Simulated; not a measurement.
# Sr2Cs2Ir2Se6, PBE: a self-consistent calculation at fixed positions

Program: an electronic-structure code (development build), plane waves with its own PAW datasets. The cell is a known structure type with other elements put in, then strained and with its atoms displaced. It was generated, and needn't be a real material.

## Input

Lengths are in Å, energies in eV and positions fractional. Keys for the starting density, mixing and convergence are left out.

```yaml
crystal:
  lattice:
    - [4.009587, 0.020385, -0.058761]
    - [1.966763, -8.178075, 0.29049]
    - [0.153524, 0.447965, -11.356776]
  atoms:
    - { symbol: Sr, position: [0.0083, 0.008551, 0.999017] }
    - { symbol: Sr, position: [0.992446, 0.00835, 0.502772] }
    - { symbol: Cs, position: [0.7582, 0.528763, 0.751455] }
    - { symbol: Cs, position: [0.242424, 0.48137, 0.254813] }
    - { symbol: Ir, position: [0.448428, 0.081245, 0.74988] }
    - { symbol: Ir, position: [0.539752, 0.914766, 0.250179] }
    - { symbol: Se, position: [0.370043, 0.246146, 0.960554] }
    - { symbol: Se, position: [0.607004, 0.766687, 0.451311] }
    - { symbol: Se, position: [0.630336, 0.759005, 0.045366] }
    - { symbol: Se, position: [0.362025, 0.246844, 0.55076] }
    - { symbol: Se, position: [0.056529, 0.876312, 0.74462] }
    - { symbol: Se, position: [0.93785, 0.11482, 0.252888] }
kpoints:
  mp_grid: { grid: [5, 3, 2], shift: [0.0, 0.0, 0.5] }
magnetization:
  spin_polarized: false
scf:
  occupations: { method: fermi_dirac }
  lower_state_search: "off"
hamiltonian:
  pseudopotentials: { kind: paw }
  xc: pbe
basis:
  ecutwfc: 420
```

## Result

- Free energy: -75122.8978 eV per cell, -6260.2415 eV per atom (its zero depends on the PAW datasets)
- Energy extrapolated to zero smearing: -75122.7014 eV per cell
- Valence electrons: 168
- k-points at the start of the run: 15
- Spin: not polarised

Electrons near each atom are the smooth valence density's integral over a sphere (radii in Å: Sr 1.40, Cs 1.40, Ir 1.40, Se 1.40). The spheres may overlap, only waves up to 11 Å⁻¹ are summed, and the values aren't ionic charges.

| Atom | Electrons |
|---|---|
| Sr 1 | 8.19 |
| Sr 2 | 8.21 |
| Cs 3 | 6.70 |
| Cs 4 | 6.69 |
| Ir 5 | 15.62 |
| Ir 6 | 15.68 |
| Se 7 | 14.98 |
| Se 8 | 14.97 |
| Se 9 | 14.97 |
| Se 10 | 14.97 |
| Se 11 | 14.98 |
| Se 12 | 14.99 |

Long-wave Fourier components of the smooth valence density, as its integral over the cell times exp(-iG·r), in electrons:

| h k l | d, Å | Re | Im |
|---|---|---|---|
| 0 0 1 | 11.327 | -0.62 | -0.13 |
| 0 1 0 | 8.169 | 55.0 | 0.38 |
| 0 1 -1 | 6.886 | -11.0 | 0.33 |
| 0 1 1 | 6.393 | 8.81 | -0.93 |
| 0 0 2 | 5.664 | -6.59 | -1.32 |
| 0 1 -2 | 4.835 | -14.8 | -1.88 |
| 0 1 2 | 4.493 | -17.2 | -2.70 |
| 0 2 0 | 4.085 | -15.1 | 1.50 |
| 0 2 -1 | 3.942 | -0.80 | -0.84 |
| 1 0 0 | 3.900 | -22.6 | -2.25 |
| 1 1 0 | 3.886 | -27.6 | -1.39 |
| 0 0 3 | 3.776 | 4.84 | -0.23 |
| 0 2 1 | 3.750 | -0.78 | -2.16 |
| 1 0 1 | 3.740 | 17.0 | 2.43 |

This state isn't known to be the ground state.
